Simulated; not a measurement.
# Al7As8, PBE: a self-consistent calculation at fixed positions

Program: an electronic-structure code (development build), plane waves with its own PAW datasets. The cell is a crystal's, with a point defect. It was generated, and needn't be a real material.

## Input

Lengths are in Å, energies in eV and positions fractional. Keys for the starting density, mixing and convergence are left out.

```yaml
crystal:
  lattice:
    - [0.0, 5.68439919, 5.68439919]
    - [5.68439919, 0.0, 5.68439919]
    - [5.68439919, 5.68439919, 0.0]
  atoms:
    - { symbol: Al, position: [0.0, 0.0, 0.5] }
    - { symbol: Al, position: [0.0, 0.5, 0.0] }
    - { symbol: Al, position: [0.0, 0.5, 0.5] }
    - { symbol: Al, position: [0.5, 0.0, 0.0] }
    - { symbol: Al, position: [0.5, 0.0, 0.5] }
    - { symbol: Al, position: [0.5, 0.5, 0.0] }
    - { symbol: Al, position: [0.5, 0.5, 0.5] }
    - { symbol: As, position: [0.124626298, 0.124626298, 0.124626298], spin: 0.25 }
    - { symbol: As, position: [0.124626298, 0.124626298, 0.626121106], spin: 0.25 }
    - { symbol: As, position: [0.124626298, 0.626121106, 0.124626298], spin: 0.25 }
    - { symbol: As, position: [0.125, 0.625, 0.625] }
    - { symbol: As, position: [0.626121106, 0.124626298, 0.124626298], spin: 0.25 }
    - { symbol: As, position: [0.625, 0.125, 0.625] }
    - { symbol: As, position: [0.625, 0.625, 0.125] }
    - { symbol: As, position: [0.625, 0.625, 0.625] }
kpoints:
  mp_grid: { grid: [3, 3, 3], shift: [0.0, 0.0, 0.0] }
magnetization:
  spin_polarized: true
scf:
  occupations: { method: fermi_dirac }
hamiltonian:
  pseudopotentials: { kind: paw }
  xc: pbe
basis:
  ecutwfc: 420
total_charge: -2
```

## Result

- Free energy: -42603.3526 eV per cell, -2840.2235 eV per atom (its zero depends on the PAW datasets)
- Energy extrapolated to zero smearing: -42603.2656 eV per cell
- Valence electrons: 143
- k-points at the start of the run: 4
- Spin: collinear, with every site's spin moment under 0.01 μB

Electrons near each atom are the smooth valence density's integral over a sphere (radii in Å: Al 1.40, As 1.40). The spheres may overlap, only waves up to 11 Å⁻¹ are summed, and the values aren't ionic charges.

| Atom | Electrons |
|---|---|
| Al 1 | 2.26 |
| Al 2 | 2.26 |
| Al 3 | 2.26 |
| Al 4 | 2.26 |
| Al 5 | 2.26 |
| Al 6 | 2.26 |
| Al 7 | 2.25 |
| As 8 | 14.21 |
| As 9 | 14.21 |
| As 10 | 14.21 |
| As 11 | 14.38 |
| As 12 | 14.21 |
| As 13 | 14.38 |
| As 14 | 14.38 |
| As 15 | 14.38 |

Long-wave Fourier components of the smooth valence density, as its integral over the cell times exp(-iG·r), in electrons:

| h k l | d, Å | Re | Im |
|---|---|---|---|
| 0 0 1 | 6.564 | -1.72 | -0.05 |
| 0 1 0 | 6.564 | -1.72 | -0.05 |
| 1 0 0 | 6.564 | -1.72 | -0.05 |
| 1 1 1 | 6.564 | -1.72 | 0.05 |
| 0 1 1 | 5.684 | -1.58 | 0.00 |
| 1 0 1 | 5.684 | -1.58 | 0.00 |
| 1 1 0 | 5.684 | -1.58 | 0.00 |
| 0 1 -1 | 4.019 | -1.00 | 0.00 |
| 1 0 -1 | 4.019 | -1.00 | 0.00 |
| 1 1 2 | 4.019 | -1.00 | 0.00 |
| 1 2 1 | 4.019 | -1.00 | 0.00 |
| 1 -1 0 | 4.019 | -1.00 | 0.00 |
| 2 1 1 | 4.019 | -1.00 | 0.00 |
| 0 1 2 | 3.428 | -0.68 | 0.06 |

This state isn't known to be the ground state.
